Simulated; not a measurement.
# Sb2Pd6, a composed functional: a self-consistent calculation at fixed positions

Program: an electronic-structure code (development build), plane waves with its own PAW datasets. The cell is a known structure type with other elements put in, at an estimated volume. It was generated, and needn't be a real material.

## Input

Lengths are in Å, energies in eV and positions fractional. Keys for the starting density, mixing and convergence are left out.

```yaml
crystal:
  lattice:
    - [2.34222564, 4.05685072, 0.0]
    - [-2.34222564, 4.05685072, 0.0]
    - [0.0, 0.0, 8.3395414]
  atoms:
    - { symbol: Sb, position: [0.3333, 0.3334, 0.25] }
    - { symbol: Sb, position: [0.6666, 0.6667, 0.75] }
    - { symbol: Pd, position: [0.0, 0.0, 0.25] }
    - { symbol: Pd, position: [0.0, 0.0, 0.75] }
    - { symbol: Pd, position: [0.3333, 0.3334, 0.597] }
    - { symbol: Pd, position: [0.6666, 0.6667, 0.097] }
    - { symbol: Pd, position: [0.3333, 0.3334, 0.903] }
    - { symbol: Pd, position: [0.6667, 0.6667, 0.403] }
kpoints:
  mp_grid: { grid: [5, 5, 2], shift: [0.0, 0.0, 0.5] }
magnetization:
  spin_polarized: false
scf:
  occupations: { method: methfessel_paxton, width: 0.0335 }
  lower_state_search: "off"
hamiltonian:
  pseudopotentials: { kind: paw }
  xc: { exchange: slater, correlation: lyp }
basis:
  ecutwfc: 420
```

## Result

- Free energy: -53287.0276 eV per cell, -6660.8784 eV per atom (its zero depends on the PAW datasets)
- Energy extrapolated to zero smearing: -53287.0271 eV per cell
- Valence electrons: 138
- k-points at the start of the run: 25
- Spin: not polarised

Electrons near each atom are the smooth valence density's integral over a sphere (radii in Å: Sb 1.40, Pd 1.40). The spheres may overlap, only waves up to 11 Å⁻¹ are summed, and the values aren't ionic charges.

| Atom | Electrons |
|---|---|
| Sb 1 | 13.09 |
| Sb 2 | 13.09 |
| Pd 3 | 17.19 |
| Pd 4 | 17.19 |
| Pd 5 | 17.14 |
| Pd 6 | 17.14 |
| Pd 7 | 17.14 |
| Pd 8 | 17.14 |

Long-wave Fourier components of the smooth valence density, as its integral over the cell times exp(-iG·r), in electrons:

| h k l | d, Å | Re | Im |
|---|---|---|---|
| 0 0 2 | 4.170 | -30.7 | 0.00 |
| 0 1 0 | 4.057 | -10.8 | 0.01 |
| 1 0 0 | 4.057 | -10.7 | -0.01 |
| 1 1 0 | 4.057 | -10.7 | 0.00 |
| 0 1 1 | 3.648 | 8.71 | 0.00 |
| 0 1 -1 | 3.648 | -8.71 | 0.00 |
| 1 0 1 | 3.648 | 8.70 | 0.00 |
| 1 0 -1 | 3.648 | -8.72 | 0.00 |
| 1 1 1 | 3.648 | -8.70 | 0.00 |
| 1 1 -1 | 3.648 | 8.72 | -0.01 |
| 0 1 2 | 2.908 | -21.7 | 0.00 |
| 0 1 -2 | 2.908 | -21.7 | 0.00 |
| 1 0 2 | 2.908 | -21.7 | 0.01 |
| 1 0 -2 | 2.908 | -21.7 | 0.00 |

This state isn't known to be the ground state.
